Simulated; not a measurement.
# La2Se2O2, PBEsol: a self-consistent calculation at fixed positions

Program: an electronic-structure code (development build), plane waves with its own PAW datasets. The cell is a known structure type with other elements put in, then strained and with its atoms displaced. It was generated, and needn't be a real material.

## Input

Lengths are in Å, energies in eV and positions fractional. Keys for the starting density, mixing and convergence are left out.

```yaml
crystal:
  lattice:
    - [4.085006, 0.011838, 0.037126]
    - [0.011838, 4.048732, 0.006687]
    - [0.066379, 0.011956, 7.19909]
  atoms:
    - { symbol: La, position: [0.302893, 0.257475, 0.214958] }
    - { symbol: La, position: [0.816536, 0.682734, 0.818542] }
    - { symbol: Se, position: [0.296291, 0.225616, 0.631088] }
    - { symbol: Se, position: [0.827213, 0.709963, 0.368096] }
    - { symbol: O, position: [0.772977, 0.209967, 0.990834] }
    - { symbol: O, position: [0.277614, 0.750865, 0.001088] }
kpoints:
  mp_grid: { grid: [5, 5, 3], shift: [0.0, 0.5, 0.5] }
magnetization:
  spin_polarized: false
scf:
  occupations: { method: fermi_dirac, width: 0.0309 }
  lower_state_search: "off"
hamiltonian:
  pseudopotentials: { kind: paw }
  xc: pbesol
basis:
  ecutwfc: 420
```

## Result

- Free energy: -24300.8233 eV per cell, -4050.1372 eV per atom (its zero depends on the PAW datasets)
- Energy extrapolated to zero smearing: -24300.8142 eV per cell
- Valence electrons: 66
- k-points at the start of the run: 38
- Spin: not polarised

Electrons near each atom are the smooth valence density's integral over a sphere (radii in Å: La 1.40, Se 1.40, O 0.95). The spheres may overlap, only waves up to 11 Å⁻¹ are summed, and the values aren't ionic charges.

| Atom | Electrons |
|---|---|
| La 1 | 8.22 |
| La 2 | 8.30 |
| Se 3 | 14.91 |
| Se 4 | 14.95 |
| O 5 | 5.58 |
| O 6 | 5.57 |

Long-wave Fourier components of the smooth valence density, as its integral over the cell times exp(-iG·r), in electrons:

| h k l | d, Å | Re | Im |
|---|---|---|---|
| 0 0 1 | 7.198 | -2.84 | -0.34 |
| 1 0 0 | 4.084 | 2.65 | -1.11 |
| 0 1 0 | 4.049 | -2.69 | -0.61 |
| 0 0 2 | 3.599 | -0.19 | 2.31 |
| 1 0 1 | 3.581 | 5.77 | -1.45 |
| 0 1 1 | 3.534 | 9.35 | 3.14 |
| 1 0 -1 | 3.525 | -7.96 | 4.61 |
| 0 1 -1 | 3.524 | -7.18 | -0.71 |
| 1 1 0 | 2.884 | -19.3 | 4.97 |
| 1 -1 0 | 2.867 | 15.0 | -13.0 |
| 1 0 2 | 2.725 | -23.2 | 10.0 |
| 0 1 2 | 2.694 | -20.6 | -3.84 |
| 1 1 1 | 2.691 | 21.5 | -2.44 |
| 0 1 -2 | 2.686 | 25.0 | 5.92 |

This state isn't known to be the ground state.
